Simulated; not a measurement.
# Tm4SnGe4Co2, PBEsol: a self-consistent calculation at fixed positions

Program: an electronic-structure code (development build), plane waves with its own PAW datasets. The cell is a known structure type with other elements put in, then strained and with its atoms displaced. It was generated, and needn't be a real material.

## Input

Lengths are in Å, energies in eV and positions fractional. Keys for the starting density, mixing and convergence are left out.

```yaml
crystal:
  lattice:
    - [0.079194, 4.086203, 0.001049]
    - [8.022288, -1.898428, -0.31238]
    - [2.603369, 0.040232, -6.579791]
  atoms:
    - { symbol: Tm, position: [0.395324, 0.819866, 0.381849] }
    - { symbol: Tm, position: [0.581292, 0.180052, 0.602496] }
    - { symbol: Tm, position: [0.344125, 0.682855, 0.941812] }
    - { symbol: Tm, position: [0.658571, 0.313752, 0.067993] }
    - { symbol: Sn, position: [0.996857, 0.995774, 0.00577] }
    - { symbol: Ge, position: [0.227517, 0.408195, 0.73714] }
    - { symbol: Ge, position: [0.800529, 0.604389, 0.269511] }
    - { symbol: Ge, position: [0.067003, 0.127237, 0.335649] }
    - { symbol: Ge, position: [0.93048, 0.870815, 0.662604] }
    - { symbol: Co, position: [0.214268, 0.43769, 0.352384] }
    - { symbol: Co, position: [0.785058, 0.558883, 0.641889] }
kpoints:
  mp_grid: { grid: [5, 3, 3], shift: [0.0, 0.0, 0.0] }
magnetization:
  spin_polarized: false
scf:
  occupations: { method: fermi_dirac }
  lower_state_search: "off"
hamiltonian:
  pseudopotentials: { kind: paw }
  xc: pbesol
basis:
  ecutwfc: 420
```

## Result

- Free energy: -84338.0844 eV per cell, -7667.0986 eV per atom (its zero depends on the PAW datasets)
- Energy extrapolated to zero smearing: -84337.3115 eV per cell
- Valence electrons: 196
- k-points at the start of the run: 23
- Spin: not polarised

Electrons near each atom are the smooth valence density's integral over a sphere (radii in Å: Tm 1.40, Sn 1.40, Ge 1.40, Co 1.39). The spheres may overlap, only waves up to 11 Å⁻¹ are summed, and the values aren't ionic charges.

| Atom | Electrons |
|---|---|
| Tm 1 | 20.98 |
| Tm 2 | 20.94 |
| Tm 3 | 20.96 |
| Tm 4 | 20.95 |
| Sn 5 | 12.28 |
| Ge 6 | 13.16 |
| Ge 7 | 13.17 |
| Ge 8 | 13.21 |
| Ge 9 | 13.16 |
| Co 10 | 16.74 |
| Co 11 | 16.78 |

Long-wave Fourier components of the smooth valence density, as its integral over the cell times exp(-iG·r), in electrons:

| h k l | d, Å | Re | Im |
|---|---|---|---|
| 0 1 0 | 7.378 | -19.4 | 0.79 |
| 0 0 1 | 6.474 | -16.7 | -3.58 |
| 0 1 1 | 6.283 | -6.81 | -0.05 |
| 0 1 -1 | 4.113 | -3.91 | 2.27 |
| 1 0 0 | 3.972 | -8.50 | -2.14 |
| 0 2 1 | 3.967 | -4.23 | 4.01 |
| 1 -1 0 | 3.901 | -6.99 | -2.34 |
| 0 2 0 | 3.689 | -10.4 | -0.16 |
| 1 0 1 | 3.558 | -9.54 | -1.61 |
| 0 1 2 | 3.535 | -13.4 | -1.85 |
| 1 -1 -1 | 3.515 | -7.82 | 0.65 |
| 0 0 2 | 3.237 | 1.91 | -0.96 |
| 1 0 -1 | 3.236 | 8.46 | 1.75 |
| 1 1 1 | 3.219 | 11.2 | -1.64 |

This state isn't known to be the ground state.
